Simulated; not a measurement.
# O3CrDy, r2SCAN: a self-consistent calculation at fixed positions

Program: an electronic-structure code (development build), plane waves with its own PAW datasets. The cell is a known structure type with other elements put in, at an estimated volume. It was generated, and needn't be a real material.

## Input

Lengths are in Å, energies in eV and positions fractional. Keys for the starting density, mixing and convergence are left out.

```yaml
crystal:
  lattice:
    - [3.852234, 0.0, 0.0]
    - [0.0, 3.852234, 0.0]
    - [0.0, 0.0, 3.852234]
  atoms:
    - { symbol: O, position: [0.5, 0.5, 0.0] }
    - { symbol: O, position: [0.0, 0.5, 0.5] }
    - { symbol: O, position: [0.5, 0.0, 0.5] }
    - { symbol: Cr, position: [0.5, 0.5, 0.5] }
    - { symbol: Dy, position: [0.0, 0.0, 0.0] }
kpoints:
  mp_grid: { grid: [5, 5, 5], shift: [0.5, 0.5, 0.5] }
magnetization:
  spin_polarized: false
scf:
  occupations: { method: fermi_dirac }
  lower_state_search: standard
hamiltonian:
  pseudopotentials: { kind: paw }
  xc: r2scan
basis:
  ecutwfc: 500
```

## Result

- Free energy: -15707.1670 eV per cell, -3141.4334 eV per atom (its zero depends on the PAW datasets)
- Energy extrapolated to zero smearing: -15706.9488 eV per cell
- Valence electrons: 52
- k-points at the start of the run: 63 (the crystal's symmetry wasn't imposed)
- Spin: not polarised

Electrons near each atom are the smooth valence density's integral over a sphere (radii in Å: O 0.95, Cr 1.40, Dy 1.40). The spheres may overlap, only waves up to 11 Å⁻¹ are summed, and the values aren't ionic charges.

| Atom | Electrons |
|---|---|
| O 1 | 5.75 |
| O 2 | 5.75 |
| O 3 | 5.75 |
| Cr 4 | 14.59 |
| Dy 5 | 17.66 |

Long-wave Fourier components of the smooth valence density, as the integral over the cell of the density times exp(-iG·r), in electrons:

| h k l | d, Å | Re | Im |
|---|---|---|---|
| 0 0 1 | 3.852 | -1.09 | 0.00 |
| 0 1 0 | 3.852 | -1.08 | 0.00 |
| 1 0 0 | 3.852 | -1.08 | 0.00 |
| 0 1 1 | 2.724 | 16.2 | 0.00 |
| 0 1 -1 | 2.724 | 16.2 | 0.00 |
| 1 0 1 | 2.724 | 16.2 | 0.00 |
| 1 0 -1 | 2.724 | 16.2 | 0.00 |
| 1 1 0 | 2.724 | 16.2 | 0.00 |
| 1 -1 0 | 2.724 | 16.2 | 0.00 |
| 1 1 1 | 2.224 | 12.9 | 0.00 |
| 1 1 -1 | 2.224 | 12.9 | 0.00 |
| 1 -1 1 | 2.224 | 12.9 | 0.00 |
| 1 -1 -1 | 2.224 | 12.9 | 0.00 |
| 0 0 2 | 1.926 | 23.1 | 0.00 |

This state isn't known to be the ground state. Spin polarisation was switched off, and a magnetic state may lie much lower.
